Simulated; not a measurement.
# SnHg2Se4Cd, PBE: a self-consistent calculation at fixed positions

Program: an electronic-structure code (development build), plane waves with its own PAW datasets. The cell is a known structure type with other elements put in, then strained and with its atoms displaced. It was generated, and needn't be a real material.

## Input

Lengths are in Å, energies in eV and positions fractional. Keys for the starting density, mixing and convergence are left out.

```yaml
crystal:
  lattice:
    - [0.014506, 6.021455, -0.015887]
    - [6.142079, 0.014506, -0.085001]
    - [3.160018, 3.033254, -6.14036]
  atoms:
    - { symbol: Sn, position: [0.497057, 0.488341, 0.000654] }
    - { symbol: Hg, position: [0.254554, 0.752853, 0.485743] }
    - { symbol: Hg, position: [0.75072, 0.244049, 0.508277] }
    - { symbol: Se, position: [0.4042, 0.405698, 0.738626] }
    - { symbol: Se, position: [0.604051, 0.121366, 0.263424] }
    - { symbol: Se, position: [0.847225, 0.868148, 0.734472] }
    - { symbol: Se, position: [0.121549, 0.592968, 0.267995] }
    - { symbol: Cd, position: [0.002366, 0.993631, 0.006835] }
kpoints:
  mp_grid: { grid: [4, 4, 3], shift: [0.0, 0.0, 0.0] }
magnetization:
  spin_polarized: false
scf:
  occupations: { method: cold, width: 0.0114 }
  lower_state_search: "off"
hamiltonian:
  pseudopotentials: { kind: paw }
  xc: pbe
basis:
  ecutwfc: 420
```

## Result

- Free energy: -63782.3580 eV per cell, -7972.7948 eV per atom (its zero depends on the PAW datasets)
- Energy extrapolated to zero smearing: -63782.3579 eV per cell
- Valence electrons: 138
- k-points at the start of the run: 26
- Spin: not polarised

Electrons near each atom are the smooth valence density's integral over a sphere (radii in Å: Sn 1.40, Hg 1.40, Se 1.40, Cd 1.40). The spheres may overlap, only waves up to 11 Å⁻¹ are summed, and the values aren't ionic charges.

| Atom | Electrons |
|---|---|
| Sn 1 | 12.39 |
| Hg 2 | 18.69 |
| Hg 3 | 18.76 |
| Se 4 | 15.13 |
| Se 5 | 15.12 |
| Se 6 | 15.14 |
| Se 7 | 15.13 |
| Cd 8 | 18.60 |

Long-wave Fourier components of the smooth valence density, as its integral over the cell times exp(-iG·r), in electrons:

| h k l | d, Å | Re | Im |
|---|---|---|---|
| 0 0 1 | 6.088 | -10.6 | -1.43 |
| 0 1 1 | 5.544 | 3.36 | -1.97 |
| 0 1 0 | 5.424 | 3.19 | 0.44 |
| 1 0 1 | 5.408 | -0.90 | -3.84 |
| 1 0 0 | 5.387 | 1.01 | 1.91 |
| 1 1 1 | 4.309 | -3.67 | 2.46 |
| 1 -1 0 | 4.289 | -4.59 | 2.11 |
| 1 1 2 | 3.556 | 53.9 | -46.0 |
| 1 -1 -1 | 3.532 | 53.2 | -49.5 |
| 1 -1 1 | 3.481 | 50.9 | 44.5 |
| 1 1 0 | 3.480 | 48.9 | 47.0 |
| 0 1 2 | 3.429 | 6.14 | -2.62 |
| 1 0 2 | 3.373 | 14.4 | -3.04 |
| 1 0 -1 | 3.358 | 11.5 | 2.04 |

This state isn't known to be the ground state.
